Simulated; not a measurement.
# Si2Nb6, BLYP: a self-consistent calculation at fixed positions

Program: an electronic-structure code (development build), plane waves with its own PAW datasets. The cell is strained, with displaced atoms. It was generated, and needn't be a real material.

## Input

Lengths are in Å, energies in eV and positions fractional. Keys for the starting density, mixing and convergence are left out.

```yaml
crystal:
  lattice:
    - [8.683589, 0.040491, 0.000834]
    - [0.020246, 4.270489, 0.023249]
    - [0.000417, 0.023249, 4.211287]
  atoms:
    - { symbol: Si, position: [0.99885, 0.019594, 0.019797] }
    - { symbol: Si, position: [0.50088, 0.004678, 0.985615] }
    - { symbol: Nb, position: [0.010392, 0.498227, 0.509811] }
    - { symbol: Nb, position: [0.499227, 0.490336, 0.508587] }
    - { symbol: Nb, position: [0.267089, 0.990554, 0.511997] }
    - { symbol: Nb, position: [0.744653, 0.009638, 0.469343] }
    - { symbol: Nb, position: [0.247476, 0.502496, 0.992537] }
    - { symbol: Nb, position: [0.756056, 0.497842, 0.996381] }
kpoints:
  mp_grid: { grid: [2, 4, 4], shift: [0.0, 0.0, 0.5] }
magnetization:
  spin_polarized: false
scf:
  occupations: { method: fermi_dirac, width: 0.105 }
  lower_state_search: "off"
hamiltonian:
  pseudopotentials: { kind: paw }
  xc: blyp
basis:
  ecutwfc: 420
```

## Result

- Free energy: -28669.8701 eV per cell, -3583.7338 eV per atom (its zero depends on the PAW datasets)
- Energy extrapolated to zero smearing: -28669.7223 eV per cell
- Valence electrons: 86
- k-points at the start of the run: 16
- Spin: not polarised

Electrons near each atom are the smooth valence density's integral over a sphere (radii in Å: Si 1.40, Nb 1.40). The spheres may overlap, only waves up to 11 Å⁻¹ are summed, and the values aren't ionic charges.

| Atom | Electrons |
|---|---|
| Si 1 | 3.25 |
| Si 2 | 3.30 |
| Nb 3 | 11.24 |
| Nb 4 | 11.30 |
| Nb 5 | 11.31 |
| Nb 6 | 11.26 |
| Nb 7 | 11.31 |
| Nb 8 | 11.27 |

Long-wave Fourier components of the smooth valence density, as its integral over the cell times exp(-iG·r), in electrons:

| h k l | d, Å | Re | Im |
|---|---|---|---|
| 1 0 0 | 8.683 | -1.06 | -0.74 |
| 2 0 0 | 4.342 | -14.1 | 0.67 |
| 0 1 0 | 4.270 | -14.2 | -1.01 |
| 0 0 1 | 4.211 | -13.9 | 0.57 |
| 1 1 0 | 3.846 | -0.40 | 0.88 |
| 1 -1 0 | 3.818 | -2.97 | 0.47 |
| 1 0 1 | 3.789 | 4.24 | 0.36 |
| 1 0 -1 | 3.789 | -0.88 | 1.07 |
| 2 1 0 | 3.059 | -11.3 | 0.87 |
| 2 -1 0 | 3.030 | -11.0 | 2.23 |
| 2 0 1 | 3.023 | -11.7 | 1.22 |
| 2 0 -1 | 3.023 | -11.4 | -0.99 |
| 0 1 1 | 3.015 | -11.3 | -1.79 |
| 0 1 -1 | 2.982 | -11.0 | 2.45 |

This state isn't known to be the ground state.
